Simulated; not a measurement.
# In2Si4O4, r2SCAN: a self-consistent calculation at fixed positions

Program: an electronic-structure code (development build), plane waves with its own PAW datasets. The cell is a known structure type with other elements put in, then strained and with its atoms displaced. It was generated, and needn't be a real material.

## Input

Lengths are in Å, energies in eV and positions fractional. Keys for the starting density, mixing and convergence are left out.

```yaml
crystal:
  lattice:
    - [6.187191, 0.030326, -0.071833]
    - [0.030326, 6.151022, -0.059469]
    - [-0.041457, -0.034321, 3.512572]
  atoms:
    - { symbol: In, position: [0.004966, 0.006123, 0.985374] }
    - { symbol: In, position: [0.506074, 0.484388, 0.974534] }
    - { symbol: Si, position: [0.40952, 0.874159, 0.98129] }
    - { symbol: Si, position: [0.113857, 0.41297, 0.00203] }
    - { symbol: Si, position: [0.630257, 0.145105, 0.022755] }
    - { symbol: Si, position: [0.869043, 0.601591, 0.039802] }
    - { symbol: O, position: [0.175076, 0.672835, 0.482485] }
    - { symbol: O, position: [0.331024, 0.174693, 0.487742] }
    - { symbol: O, position: [0.82803, 0.328311, 0.510233] }
    - { symbol: O, position: [0.683869, 0.80393, 0.527871] }
kpoints:
  mp_grid: { grid: [3, 3, 5], shift: [0.0, 0.0, 0.5] }
magnetization:
  spin_polarized: false
scf:
  occupations: { method: gaussian, width: 0.1073 }
  lower_state_search: "off"
hamiltonian:
  pseudopotentials: { kind: paw }
  xc: r2scan
basis:
  ecutwfc: 500
```

## Result

- Free energy: -16038.4336 eV per cell, -1603.8434 eV per atom (its zero depends on the PAW datasets)
- Energy extrapolated to zero smearing: -16038.4205 eV per cell
- Valence electrons: 66
- k-points at the start of the run: 23
- Spin: not polarised

Electrons near each atom are the smooth valence density's integral over a sphere (radii in Å: In 1.40, Si 1.40, O 0.95). The spheres may overlap, only waves up to 11 Å⁻¹ are summed, and the values aren't ionic charges.

| Atom | Electrons |
|---|---|
| In 1 | 11.58 |
| In 2 | 11.96 |
| Si 3 | 3.26 |
| Si 4 | 3.59 |
| Si 5 | 3.56 |
| Si 6 | 3.64 |
| O 7 | 5.48 |
| O 8 | 5.47 |
| O 9 | 5.52 |
| O 10 | 5.49 |

Long-wave Fourier components of the smooth valence density, as its integral over the cell times exp(-iG·r), in electrons:

| h k l | d, Å | Re | Im |
|---|---|---|---|
| 1 0 0 | 6.186 | -0.09 | 1.02 |
| 0 1 0 | 6.150 | -1.79 | -1.22 |
| 1 1 0 | 4.382 | 10.5 | -0.37 |
| 1 -1 0 | 4.341 | 10.5 | -1.79 |
| 0 0 1 | 3.511 | 3.82 | 1.97 |
| 2 0 0 | 3.093 | 5.21 | -0.57 |
| 1 0 -1 | 3.085 | 1.14 | 1.20 |
| 0 2 0 | 3.075 | 4.52 | 0.03 |
| 0 1 -1 | 3.075 | 0.61 | -1.19 |
| 0 1 1 | 3.024 | 0.10 | -1.41 |
| 1 0 1 | 3.024 | -1.63 | -0.67 |
| 1 1 -1 | 2.781 | 15.1 | -1.17 |
| 2 1 0 | 2.774 | 10.8 | -0.95 |
| 1 2 0 | 2.764 | -8.83 | -2.16 |

This state isn't known to be the ground state.
